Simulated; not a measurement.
# P2Eu2Au2, PBE: a self-consistent calculation at fixed positions

Program: an electronic-structure code (development build), plane waves with its own PAW datasets. The cell matches entry 7209386 of the Crystallography Open Database, at 0.976 times its volume per atom.

## Input

Lengths are in Å, energies in eV and positions fractional. Keys for the starting density, mixing and convergence are left out.

```yaml
crystal:
  lattice:
    - [4.278206, 0.0, 0.0]
    - [-2.139103, 3.705037, 0.0]
    - [0.0, 0.0, 8.19138]
  atoms:
    - { symbol: P, position: [0.3333, 0.6667, 0.25] }
    - { symbol: P, position: [0.6666, 0.3333, 0.75] }
    - { symbol: Eu, position: [0.0, 0.0, 0.0] }
    - { symbol: Eu, position: [0.0, 0.0, 0.5] }
    - { symbol: Au, position: [0.3333, 0.6667, 0.75] }
    - { symbol: Au, position: [0.6666, 0.3333, 0.25] }
kpoints:
  mp_grid: { grid: [5, 5, 3], shift: [0.0, 0.0, 0.5] }
magnetization:
  spin_polarized: false
scf:
  occupations: { method: fermi_dirac }
  lower_state_search: "off"
hamiltonian:
  pseudopotentials: { kind: paw }
  xc: pbe
basis:
  ecutwfc: 420
```

## Result

- Free energy: -45335.3712 eV per cell, -7555.8952 eV per atom (its zero depends on the PAW datasets)
- Energy extrapolated to zero smearing: -45334.4974 eV per cell
- Valence electrons: 82
- k-points at the start of the run: 18
- Spin: not polarised

Electrons near each atom are the smooth valence density's integral over a sphere (radii in Å: P 1.39, Eu 1.40, Au 1.40). The spheres may overlap, only waves up to 11 Å⁻¹ are summed, and the values aren't ionic charges.

| Atom | Electrons |
|---|---|
| P 1 | 4.67 |
| P 2 | 4.67 |
| Eu 3 | 14.72 |
| Eu 4 | 14.72 |
| Au 5 | 18.05 |
| Au 6 | 18.05 |

Long-wave Fourier components of the smooth valence density, as its integral over the cell times exp(-iG·r), in electrons:

| h k l | d, Å | Re | Im |
|---|---|---|---|
| 0 0 2 | 4.096 | -10.5 | 0.00 |
| 0 1 0 | 3.705 | 6.37 | 0.00 |
| 1 0 0 | 3.705 | 6.36 | -0.01 |
| 1 -1 0 | 3.705 | 6.36 | -0.01 |
| 0 1 1 | 3.376 | -18.4 | 0.00 |
| 0 1 -1 | 3.376 | 18.4 | 0.00 |
| 1 0 1 | 3.376 | 18.4 | 0.01 |
| 1 0 -1 | 3.376 | -18.4 | -0.01 |
| 1 -1 1 | 3.376 | -18.4 | -0.01 |
| 1 -1 -1 | 3.376 | 18.4 | 0.01 |
| 0 1 2 | 2.748 | 29.8 | 0.00 |
| 0 1 -2 | 2.748 | 29.8 | 0.00 |
| 1 0 2 | 2.748 | 29.8 | 0.00 |
| 1 0 -2 | 2.748 | 29.8 | 0.00 |

This state isn't known to be the ground state.
